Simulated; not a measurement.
# SmCd2, PBE: a self-consistent calculation at fixed positions

Program: an electronic-structure code (development build), plane waves with its own PAW datasets. The cell matches entry 1524583 of the Crystallography Open Database, at 0.971 times its volume per atom.

## Input

Lengths are in Å, energies in eV and positions fractional. Keys for the starting density, mixing and convergence are left out.

```yaml
crystal:
  lattice:
    - [4.93034622, 0.0, 0.0]
    - [-2.46517311, 4.26980459, 0.0]
    - [0.0, 0.0, 3.42420912]
  atoms:
    - { symbol: Sm, position: [0.0, 0.0, 0.0] }
    - { symbol: Cd, position: [0.3333, 0.6667, 0.43] }
    - { symbol: Cd, position: [0.6667, 0.3333, 0.57] }
kpoints:
  mp_grid: { grid: [4, 4, 5], shift: [0.0, 0.0, 0.0] }
magnetization:
  spin_polarized: false
scf:
  occupations: { method: fermi_dirac, width: 0.1153 }
  lower_state_search: "off"
hamiltonian:
  pseudopotentials: { kind: paw }
  xc: pbe
basis:
  ecutwfc: 420
```

## Result

- Free energy: -24749.9676 eV per cell, -8249.9892 eV per atom (its zero depends on the PAW datasets)
- Energy extrapolated to zero smearing: -24749.4847 eV per cell
- Valence electrons: 56
- k-points at the start of the run: 27
- Spin: not polarised

Electrons near each atom are the smooth valence density's integral over a sphere (radii in Å: Sm 1.40, Cd 1.40). The spheres may overlap, only waves up to 11 Å⁻¹ are summed, and the values aren't ionic charges.

| Atom | Electrons |
|---|---|
| Sm 1 | 13.74 |
| Cd 2 | 18.85 |
| Cd 3 | 18.85 |

Long-wave Fourier components of the smooth valence density, as its integral over the cell times exp(-iG·r), in electrons:

| h k l | d, Å | Re | Im |
|---|---|---|---|
| 1 -1 0 | 4.270 | -4.85 | 0.00 |
| 0 1 0 | 4.270 | -4.83 | 0.00 |
| 1 0 0 | 4.270 | -4.83 | 0.00 |
| 0 0 1 | 3.424 | -16.7 | 0.00 |
| 1 -1 1 | 2.671 | 27.9 | 0.00 |
| 1 -1 -1 | 2.671 | 9.73 | 0.00 |
| 0 1 1 | 2.671 | 27.9 | 0.00 |
| 0 1 -1 | 2.671 | 9.71 | 0.00 |
| 1 0 1 | 2.671 | 9.71 | 0.00 |
| 1 0 -1 | 2.671 | 27.9 | 0.00 |
| 1 -2 0 | 2.465 | 29.9 | 0.00 |
| 2 -1 0 | 2.465 | 29.9 | 0.00 |
| 1 1 0 | 2.465 | 29.9 | 0.00 |
| 2 -2 0 | 2.135 | -4.16 | 0.00 |

This state isn't known to be the ground state.
